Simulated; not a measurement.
# SrTe, PBE: a self-consistent calculation at fixed positions

Program: an electronic-structure code (development build), plane waves with its own PAW datasets. The cell matches entry 9008730 of the Crystallography Open Database, at 1.006 times its volume per atom.

## Input

Lengths are in Å, energies in eV and positions fractional. Keys for the starting density, mixing and convergence are left out.

```yaml
crystal:
  lattice:
    - [0.0, 3.241107, 3.241107]
    - [3.241107, 0.0, 3.241107]
    - [3.241107, 3.241107, 0.0]
  atoms:
    - { symbol: Sr, position: [0.0, 0.0, 0.0] }
    - { symbol: Te, position: [0.5, 0.5, 0.5] }
kpoints:
  mp_grid: { grid: [5, 5, 5], shift: [0.0, 0.0, 0.0] }
magnetization:
  spin_polarized: false
scf:
  occupations: { method: fermi_dirac }
  lower_state_search: "off"
hamiltonian:
  pseudopotentials: { kind: paw }
  xc: pbe
basis:
  ecutwfc: 420
```

## Result

- Free energy: -10527.5794 eV per cell, -5263.7897 eV per atom (its zero depends on the PAW datasets)
- Energy extrapolated to zero smearing: -10527.5793 eV per cell
- Valence electrons: 26
- k-points at the start of the run: 10
- Spin: not polarised

Electrons near each atom are the smooth valence density's integral over a sphere (radii in Å: Sr 1.40, Te 1.40). The spheres may overlap, only waves up to 11 Å⁻¹ are summed, and the values aren't ionic charges.

| Atom | Electrons |
|---|---|
| Sr 1 | 8.05 |
| Te 2 | 14.29 |

Long-wave Fourier components of the smooth valence density, as its integral over the cell times exp(-iG·r), in electrons:

| h k l | d, Å | Re | Im |
|---|---|---|---|
| 0 0 1 | 3.743 | -5.44 | 0.00 |
| 0 1 0 | 3.743 | -5.44 | 0.00 |
| 1 0 0 | 3.743 | -5.44 | 0.00 |
| 1 1 1 | 3.743 | -5.44 | 0.00 |
| 0 1 1 | 3.241 | 15.1 | 0.00 |
| 1 0 1 | 3.241 | 15.1 | 0.00 |
| 1 1 0 | 3.241 | 15.1 | 0.00 |
| 1 2 1 | 2.292 | 10.2 | 0.00 |
| 2 1 1 | 2.292 | 10.2 | 0.00 |
| 0 1 -1 | 2.292 | 10.2 | 0.00 |
| 1 0 -1 | 2.292 | 10.2 | 0.00 |
| 1 1 2 | 2.292 | 10.2 | 0.00 |
| 1 -1 0 | 2.292 | 10.2 | 0.00 |
| 1 1 -1 | 1.954 | -3.52 | 0.00 |

This state isn't known to be the ground state.
